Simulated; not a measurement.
# Lu4H3, r2SCAN: a self-consistent calculation at fixed positions

Program: an electronic-structure code (development build), plane waves with its own PAW datasets. The cell is a crystal's, with a point defect. It was generated, and needn't be a real material.

## Input

Lengths are in Å, energies in eV and positions fractional. Keys for the starting density, mixing and convergence are left out.

```yaml
crystal:
  lattice:
    - [-5.097488, 2.70197, 2.584895]
    - [2.435939, -2.599731, 4.841941]
    - [2.446072, 2.534372, -0.037746]
  atoms:
    - { symbol: Lu, position: [0.000318, 0.989051, 0.996068] }
    - { symbol: Lu, position: [0.969776, 0.488257, 0.599862] }
    - { symbol: Lu, position: [0.512776, 0.781588, 0.356693] }
    - { symbol: Lu, position: [0.444072, 0.241946, 0.79788] }
    - { symbol: H, position: [0.256964, 0.381331, 0.191743] }
    - { symbol: H, position: [0.765309, 0.163458, 0.362765] }
    - { symbol: H, position: [0.672985, 0.629421, 0.835741] }
kpoints:
  mp_grid: { grid: [3, 3, 5], shift: [0.0, 0.5, 0.0] }
magnetization:
  spin_polarized: false
scf:
  occupations: { method: fermi_dirac, width: 0.1112 }
  lower_state_search: "off"
hamiltonian:
  pseudopotentials: { kind: paw }
  xc: r2scan
total_charge: 2
basis:
  ecutwfc: 500
```

## Result

- Free energy: -59049.3364 eV per cell, -8435.6195 eV per atom (its zero depends on the PAW datasets)
- Energy extrapolated to zero smearing: -59049.2325 eV per cell
- Valence electrons: 101
- k-points at the start of the run: 23
- Spin: not polarised

Electrons near each atom are the smooth valence density's integral over a sphere (radii in Å: Lu 1.40, H 0.66). The spheres may overlap, only waves up to 11 Å⁻¹ are summed, and the values aren't ionic charges.

| Atom | Electrons |
|---|---|
| Lu 1 | 22.65 |
| Lu 2 | 22.62 |
| Lu 3 | 22.64 |
| Lu 4 | 22.66 |
| H 5 | 0.60 |
| H 6 | 0.60 |
| H 7 | 0.63 |

Long-wave Fourier components of the smooth valence density, as its integral over the cell times exp(-iG·r), in electrons:

| h k l | d, Å | Re | Im |
|---|---|---|---|
| 1 0 0 | 5.988 | 0.66 | -0.98 |
| 0 1 0 | 5.887 | 4.79 | -1.21 |
| 1 -1 0 | 4.690 | 4.56 | -2.28 |
| 1 1 0 | 3.834 | -12.3 | -4.44 |
| 0 0 1 | 3.391 | -2.38 | 13.7 |
| 1 0 -1 | 3.363 | 5.21 | -14.5 |
| 0 1 -1 | 3.059 | -0.45 | -1.21 |
| 2 0 0 | 2.994 | 61.1 | 14.3 |
| 1 -1 -1 | 2.949 | 3.37 | -12.5 |
| 0 2 0 | 2.943 | 0.63 | 9.04 |
| 2 -1 0 | 2.913 | -9.06 | -10.0 |
| 1 1 -1 | 2.892 | 53.5 | 30.9 |
| 1 -2 0 | 2.878 | 63.3 | 7.07 |
| 0 1 1 | 2.830 | 55.3 | -23.7 |

This state isn't known to be the ground state.
